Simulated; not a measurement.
# Ir8Li4Ca4, LDA: a self-consistent calculation at fixed positions

Program: an electronic-structure code (development build), plane waves with its own PAW datasets. The cell is a known structure type with other elements put in, then strained and with its atoms displaced. It was generated, and needn't be a real material.

## Input

Lengths are in Å, energies in eV and positions fractional. Keys for the starting density, mixing and convergence are left out.

```yaml
crystal:
  lattice:
    - [7.910117, -0.008688, -0.002389]
    - [-0.004137, 3.77482, 0.00987]
    - [-0.003201, 0.027765, 10.631001]
  atoms:
    - { symbol: Ir, position: [0.230593, 0.253844, 0.433239] }
    - { symbol: Ir, position: [0.269888, 0.751873, 0.928708] }
    - { symbol: Ir, position: [0.734433, 0.235426, 0.067657] }
    - { symbol: Ir, position: [0.765708, 0.771565, 0.569689] }
    - { symbol: Li, position: [0.99771, 0.24115, 0.612798] }
    - { symbol: Li, position: [0.502634, 0.739605, 0.116303] }
    - { symbol: Li, position: [0.50076, 0.258538, 0.881215] }
    - { symbol: Li, position: [0.009342, 0.741253, 0.387552] }
    - { symbol: Ir, position: [0.662971, 0.244755, 0.671556] }
    - { symbol: Ir, position: [0.846799, 0.758585, 0.180848] }
    - { symbol: Ir, position: [0.157501, 0.258531, 0.828646] }
    - { symbol: Ir, position: [0.333439, 0.772469, 0.327784] }
    - { symbol: Ca, position: [0.133058, 0.249691, 0.138637] }
    - { symbol: Ca, position: [0.359761, 0.757182, 0.63287] }
    - { symbol: Ca, position: [0.638059, 0.256875, 0.362298] }
    - { symbol: Ca, position: [0.859103, 0.740078, 0.869161] }
kpoints:
  mp_grid: { grid: [3, 5, 2], shift: [0.0, 0.5, 0.0] }
magnetization:
  spin_polarized: false
scf:
  occupations: { method: gaussian, width: 0.1912 }
hamiltonian:
  pseudopotentials: { kind: paw }
  xc: lda
basis:
  ecutwfc: 420
```

## Result

- Free energy: -101199.5228 eV per cell, -6324.9702 eV per atom (its zero depends on the PAW datasets)
- Energy extrapolated to zero smearing: -101199.3412 eV per cell
- Valence electrons: 188
- k-points at the start of the run: 16
- Spin: not polarised

Electrons near each atom are the smooth valence density's integral over a sphere (radii in Å: Ir 1.40, Li 1.40, Ca 1.40). The spheres may overlap, only waves up to 11 Å⁻¹ are summed, and the values aren't ionic charges.

| Atom | Electrons |
|---|---|
| Ir 1 | 16.20 |
| Ir 2 | 16.15 |
| Ir 3 | 16.08 |
| Ir 4 | 16.22 |
| Li 5 | 2.96 |
| Li 6 | 2.90 |
| Li 7 | 2.95 |
| Li 8 | 3.04 |
| Ir 9 | 16.23 |
| Ir 10 | 16.09 |
| Ir 11 | 16.17 |
| Ir 12 | 16.19 |
| Ca 13 | 8.52 |
| Ca 14 | 8.51 |
| Ca 15 | 8.50 |
| Ca 16 | 8.52 |

Long-wave Fourier components of the smooth valence density, as its integral over the cell times exp(-iG·r), in electrons:

| h k l | d, Å | Re | Im |
|---|---|---|---|
| 0 0 1 | 10.631 | -0.94 | -0.33 |
| 1 0 0 | 7.910 | 1.73 | -0.17 |
| 1 0 -1 | 6.348 | 15.7 | 1.68 |
| 1 0 1 | 6.344 | 15.2 | -1.06 |
| 0 0 2 | 5.315 | 1.31 | 1.06 |
| 1 0 -2 | 4.413 | -55.0 | -0.59 |
| 1 0 2 | 4.411 | 52.8 | -0.30 |
| 2 0 0 | 3.955 | -64.8 | -0.34 |
| 0 1 0 | 3.775 | 4.10 | -0.19 |
| 2 0 -1 | 3.708 | -12.0 | 1.79 |
| 2 0 1 | 3.706 | 15.2 | -0.10 |
| 0 1 1 | 3.563 | 6.45 | -1.87 |
| 0 1 -1 | 3.551 | -9.48 | 1.23 |
| 0 0 3 | 3.544 | -0.40 | 3.73 |

This state isn't known to be the ground state.
